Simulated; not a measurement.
# Fe2, PBE: a self-consistent calculation at fixed positions

Program: an electronic-structure code (development build), plane waves with its own PAW datasets. The system is an isolated atom, molecule or cluster in a periodic box.

## Input

Lengths are in Å, energies in eV and positions fractional. Keys for the starting density, mixing and convergence are left out.

```yaml
crystal:
  lattice:
    - [8.055775, 0.0, 0.0]
    - [0.0, 8.892901, 0.0]
    - [0.0, 0.0, 8.616604]
  atoms:
    - { symbol: Fe, position: [0.605428, 0.167628, 0.645766] }
    - { symbol: Fe, position: [0.51843, 0.976686, 0.305312] }
kpoints:
  mp_grid: { grid: [1, 1, 1], shift: [0.0, 0.0, 0.0] }
magnetization:
  spin_polarized: false
scf:
  occupations: { method: fermi_dirac }
  lower_state_search: "off"
hamiltonian:
  pseudopotentials: { kind: paw }
  xc: pbe
basis:
  ecutwfc: 420
```

## Result

- Free energy: -8947.3143 eV per cell, -4473.6572 eV per atom (its zero depends on the PAW datasets)
- Energy extrapolated to zero smearing: -8946.7354 eV per cell
- Valence electrons: 32
- k-points at the start of the run: 1
- Spin: not polarised

Electrons near each atom are the smooth valence density's integral over a sphere (radii in Å: Fe 1.40). The spheres may overlap, only waves up to 11 Å⁻¹ are summed, and the values aren't ionic charges.

| Atom | Electrons |
|---|---|
| Fe 1 | 14.79 |
| Fe 2 | 14.79 |

Long-wave Fourier components of the smooth valence density, as its integral over the cell times exp(-iG·r), in electrons:

| h k l | d, Å | Re | Im |
|---|---|---|---|
| 0 1 0 | 8.893 | 22.7 | -11.0 |
| 0 0 1 | 8.617 | -14.6 | -2.26 |
| 1 0 0 | 8.056 | -26.8 | 11.0 |
| 0 1 1 | 6.188 | 2.45 | -0.76 |
| 0 1 -1 | 6.188 | -21.2 | 14.8 |
| 1 1 0 | 5.970 | -12.4 | 13.9 |
| 1 -1 0 | 5.970 | -27.2 | -1.75 |
| 1 0 1 | 5.885 | 6.52 | -1.56 |
| 1 0 -1 | 5.885 | 17.3 | -10.4 |
| 1 1 1 | 4.907 | -7.55 | 6.22 |
| 1 1 -1 | 4.907 | 14.7 | -22.7 |
| 1 -1 1 | 4.907 | 19.9 | 4.40 |
| 1 -1 -1 | 4.907 | 4.96 | -0.45 |
| 0 2 0 | 4.447 | 6.09 | -7.79 |

This state isn't known to be the ground state.
